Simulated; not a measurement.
# La2PdO4, r2SCAN: a self-consistent calculation at fixed positions

Program: an electronic-structure code (development build), plane waves with its own PAW datasets. The cell is a slab in vacuum. It was generated, and needn't be a real material.

## Input

Lengths are in Å, energies in eV and positions fractional. Keys for the starting density, mixing and convergence are left out.

```yaml
crystal:
  lattice:
    - [4.059771, 0.0, 0.0]
    - [1.838354, 6.640489, 0.0]
    - [0.0, 0.0, 19.86582064]
  atoms:
    - { symbol: La, position: [0.301583, 0.371376, 0.50438913] }
    - { symbol: La, position: [0.555179, 0.852773, 0.55532311] }
    - { symbol: Pd, position: [0.977997, 0.012715, 0.43329946], spin: 1.0 }
    - { symbol: O, position: [0.971756, 0.110579, 0.52047222] }
    - { symbol: O, position: [0.46943, 0.025969, 0.42787057] }
    - { symbol: O, position: [0.162133, 0.63196, 0.57212943] }
    - { symbol: O, position: [0.687936, 0.578325, 0.47613007] }
kpoints:
  mp_grid: { grid: [5, 3, 1], shift: [0.0, 0.5, 0.0] }
magnetization:
  spin_polarized: true
scf:
  occupations: { method: fermi_dirac }
hamiltonian:
  pseudopotentials: { kind: paw }
  xc: r2scan
efield:
  axis: 3
  dipole_correction: true
  amplitude: 0.073
basis:
  ecutwfc: 500
```

## Result

- Free energy: -21793.6037 eV per cell, -3113.3720 eV per atom (its zero depends on the PAW datasets)
- Energy extrapolated to zero smearing: -21793.5740 eV per cell
- Valence electrons: 64
- k-points at the start of the run: 8
- Spin: collinear
- Total spin moment of the cell: about 0.2 μB

Electrons near each atom are the smooth valence density's integral over a sphere (radii in Å: La 1.40, Pd 1.40, O 0.95). The spheres may overlap, only waves up to 11 Å⁻¹ are summed, and the values aren't ionic charges. The spin moments are the program's own, from other spheres that don't overlap.

| Atom | Electrons | Spin moment, μB |
|---|---|---|
| La 1 | 8.23 | 0.00 |
| La 2 | 8.13 | 0.00 |
| Pd 3 | 17.53 | 0.10 |
| O 4 | 5.71 | 0.01 |
| O 5 | 5.61 | 0.06 |
| O 6 | 5.66 | 0.00 |
| O 7 | 5.59 | 0.00 |

Long-wave Fourier components of the smooth valence density, as its integral over the cell times exp(-iG·r), in electrons:

| h k l | d, Å | Re | Im |
|---|---|---|---|
| 0 0 1 | 19.866 | -59.6 | -3.54 |
| 0 0 2 | 9.933 | 47.6 | 6.31 |
| 0 1 0 | 6.641 | 16.2 | 1.91 |
| 0 0 3 | 6.622 | -31.0 | -7.71 |
| 0 1 1 | 6.298 | -18.3 | -9.22 |
| 0 1 -1 | 6.298 | -10.2 | 6.69 |
| 0 1 2 | 5.521 | 16.0 | 13.3 |
| 0 1 -2 | 5.521 | 2.13 | -14.3 |
| 0 0 4 | 4.966 | 13.8 | 7.45 |
| 0 1 3 | 4.689 | -9.75 | -13.3 |
| 0 1 -3 | 4.689 | 5.98 | 18.8 |
| 0 1 4 | 3.977 | 1.34 | 9.50 |
| 0 1 -4 | 3.977 | -12.2 | -19.3 |
| 0 0 5 | 3.973 | 0.63 | -5.65 |

This state isn't known to be the ground state.
